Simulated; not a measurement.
# Nd2H6O6, PBE: a self-consistent calculation at fixed positions

Program: an electronic-structure code (development build), plane waves with its own PAW datasets. The cell is a known structure type with other elements put in, then strained and with its atoms displaced. It was generated, and needn't be a real material.

## Input

Lengths are in Å, energies in eV and positions fractional. Keys for the starting density, mixing and convergence are left out.

```yaml
crystal:
  lattice:
    - [6.177686, -0.078833, -0.149631]
    - [-3.157114, 5.661411, 0.199799]
    - [-0.085146, 0.082123, 3.610711]
  atoms:
    - { symbol: Nd, position: [0.340881, 0.679643, 0.247649] }
    - { symbol: Nd, position: [0.684843, 0.335372, 0.754688] }
    - { symbol: H, position: [0.298911, 0.157225, 0.269309] }
    - { symbol: H, position: [0.161381, 0.302209, 0.781986] }
    - { symbol: H, position: [0.850396, 0.146925, 0.238528] }
    - { symbol: H, position: [0.721504, 0.860455, 0.735924] }
    - { symbol: H, position: [0.869081, 0.708686, 0.236459] }
    - { symbol: H, position: [0.156485, 0.84862, 0.761796] }
    - { symbol: O, position: [0.390683, 0.302575, 0.225363] }
    - { symbol: O, position: [0.06115, 0.390761, 0.75269] }
    - { symbol: O, position: [0.685136, 0.074836, 0.238124] }
    - { symbol: O, position: [0.608653, 0.704014, 0.711204] }
    - { symbol: O, position: [0.924514, 0.609299, 0.264007] }
    - { symbol: O, position: [0.325678, 0.909287, 0.730332] }
kpoints:
  mp_grid: { grid: [4, 3, 5], shift: [0.0, 0.0, 0.5] }
magnetization:
  spin_polarized: false
scf:
  occupations: { method: fermi_dirac }
  lower_state_search: "off"
hamiltonian:
  pseudopotentials: { kind: paw }
  xc: pbe
basis:
  ecutwfc: 420
```

## Result

- Free energy: -18167.2375 eV per cell, -1297.6598 eV per atom (its zero depends on the PAW datasets)
- Energy extrapolated to zero smearing: -18166.6421 eV per cell
- Valence electrons: 70
- k-points at the start of the run: 31
- Spin: not polarised

Electrons near each atom are the smooth valence density's integral over a sphere (radii in Å: Nd 1.40, H 0.66, O 0.95). The spheres may overlap, only waves up to 11 Å⁻¹ are summed, and the values aren't ionic charges.

| Atom | Electrons |
|---|---|
| Nd 1 | 11.62 |
| Nd 2 | 11.63 |
| H 3 | 1.50 |
| H 4 | 0.90 |
| H 5 | 1.31 |
| H 6 | 1.23 |
| H 7 | 1.37 |
| H 8 | 1.19 |
| O 9 | 5.99 |
| O 10 | 5.85 |
| O 11 | 5.97 |
| O 12 | 5.94 |
| O 13 | 5.99 |
| O 14 | 5.93 |

Long-wave Fourier components of the smooth valence density, as its integral over the cell times exp(-iG·r), in electrons:

| h k l | d, Å | Re | Im |
|---|---|---|---|
| 0 1 0 | 5.617 | -11.2 | 1.01 |
| 1 -1 0 | 5.463 | -15.3 | 1.10 |
| 1 0 0 | 5.356 | -11.9 | 1.33 |
| 0 0 1 | 3.605 | -0.55 | -0.17 |
| 1 -2 0 | 3.235 | 4.22 | 1.67 |
| 1 1 0 | 3.169 | 1.18 | -1.83 |
| 1 -1 -1 | 3.100 | -2.85 | 1.30 |
| 0 1 1 | 3.096 | 3.86 | -3.27 |
| 2 -1 0 | 3.086 | 1.47 | -1.65 |
| 1 0 -1 | 3.018 | 4.80 | -1.36 |
| 0 1 -1 | 2.975 | -3.59 | -2.04 |
| 1 0 1 | 2.964 | -4.32 | 0.33 |
| 1 -1 1 | 2.925 | 2.06 | -1.36 |
| 0 2 0 | 2.808 | -9.30 | 1.36 |

This state isn't known to be the ground state.
